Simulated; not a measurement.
# Tl4Pb2Hf2S8, a composed functional: a self-consistent calculation at fixed positions

Program: an electronic-structure code (development build), plane waves with its own PAW datasets. The cell is strained, with displaced atoms. It was generated, and needn't be a real material.

## Input

Lengths are in Å, energies in eV and positions fractional. Keys for the starting density, mixing and convergence are left out.

```yaml
crystal:
  lattice:
    - [0.032818, 8.334947, 0.023268]
    - [7.679525, -4.136613, 0.003685]
    - [2.190323, -0.009086, -6.522747]
  atoms:
    - { symbol: Tl, position: [0.648509, 0.500548, 0.761217] }
    - { symbol: Tl, position: [0.123881, 0.498472, 0.765088] }
    - { symbol: Tl, position: [0.371152, 0.489796, 0.222247] }
    - { symbol: Tl, position: [0.881569, 0.516885, 0.256441] }
    - { symbol: Pb, position: [0.628591, 0.023912, 0.732423] }
    - { symbol: Pb, position: [0.384102, 0.01066, 0.263316] }
    - { symbol: Hf, position: [0.110614, 0.986099, 0.763109] }
    - { symbol: Hf, position: [0.866992, 0.012018, 0.257406] }
    - { symbol: S, position: [0.188221, 0.176506, 0.989566] }
    - { symbol: S, position: [0.008305, 0.793431, 0.522612] }
    - { symbol: S, position: [0.799739, 0.801124, 0.996109] }
    - { symbol: S, position: [0.988702, 0.180692, 0.510308] }
    - { symbol: S, position: [0.464496, 0.233233, 0.529049] }
    - { symbol: S, position: [0.218579, 0.773671, 0.942159] }
    - { symbol: S, position: [0.571536, 0.796617, 0.472829] }
    - { symbol: S, position: [0.781305, 0.213473, 0.033449] }
kpoints:
  mp_grid: { grid: [3, 3, 3], shift: [0.5, 0.5, 0.5] }
magnetization:
  spin_polarized: false
scf:
  occupations: { method: fermi_dirac }
  lower_state_search: "off"
hamiltonian:
  pseudopotentials: { kind: paw }
  xc:
    exchange: { pbe: { weight: 1.0, kappa: 1.247, mu: 0.122 } }
    correlation: pbe
basis:
  ecutwfc: 420
```

## Result

- Free energy: -106845.0535 eV per cell, -6677.8158 eV per atom (its zero depends on the PAW datasets)
- Energy extrapolated to zero smearing: -106845.0531 eV per cell
- Valence electrons: 180
- k-points at the start of the run: 14
- Spin: not polarised

Electrons near each atom are the smooth valence density's integral over a sphere (radii in Å: Tl 1.40, Pb 1.40, Hf 1.40, S 1.32). The spheres may overlap, only waves up to 11 Å⁻¹ are summed, and the values aren't ionic charges.

| Atom | Electrons |
|---|---|
| Tl 1 | 11.16 |
| Tl 2 | 11.20 |
| Tl 3 | 11.14 |
| Tl 4 | 11.16 |
| Pb 5 | 11.86 |
| Pb 6 | 11.81 |
| Hf 7 | 23.95 |
| Hf 8 | 23.95 |
| S 9 | 5.34 |
| S 10 | 5.29 |
| S 11 | 5.29 |
| S 12 | 5.36 |
| S 13 | 5.22 |
| S 14 | 5.31 |
| S 15 | 5.30 |
| S 16 | 5.35 |

Long-wave Fourier components of the smooth valence density, as its integral over the cell times exp(-iG·r), in electrons:

| h k l | d, Å | Re | Im |
|---|---|---|---|
| 0 1 0 | 7.300 | 38.0 | -1.43 |
| 1 0 0 | 7.267 | 24.9 | 5.10 |
| 1 -1 0 | 7.210 | 18.1 | -1.31 |
| 0 0 1 | 6.527 | 1.61 | 2.38 |
| 0 1 1 | 5.877 | -7.83 | 0.40 |
| 1 -1 -1 | 5.280 | -21.0 | 0.30 |
| 1 0 1 | 5.273 | 22.7 | -0.15 |
| 1 0 -1 | 4.525 | -12.1 | -8.57 |
| 1 -1 1 | 4.492 | 21.7 | -0.83 |
| 0 1 -1 | 4.244 | -0.50 | 0.38 |
| 1 1 0 | 4.220 | 17.3 | 5.87 |
| 1 -2 0 | 4.186 | 9.46 | 2.86 |
| 2 -1 0 | 4.167 | -1.38 | 0.01 |
| 1 1 1 | 4.086 | 18.4 | 3.31 |

This state isn't known to be the ground state.
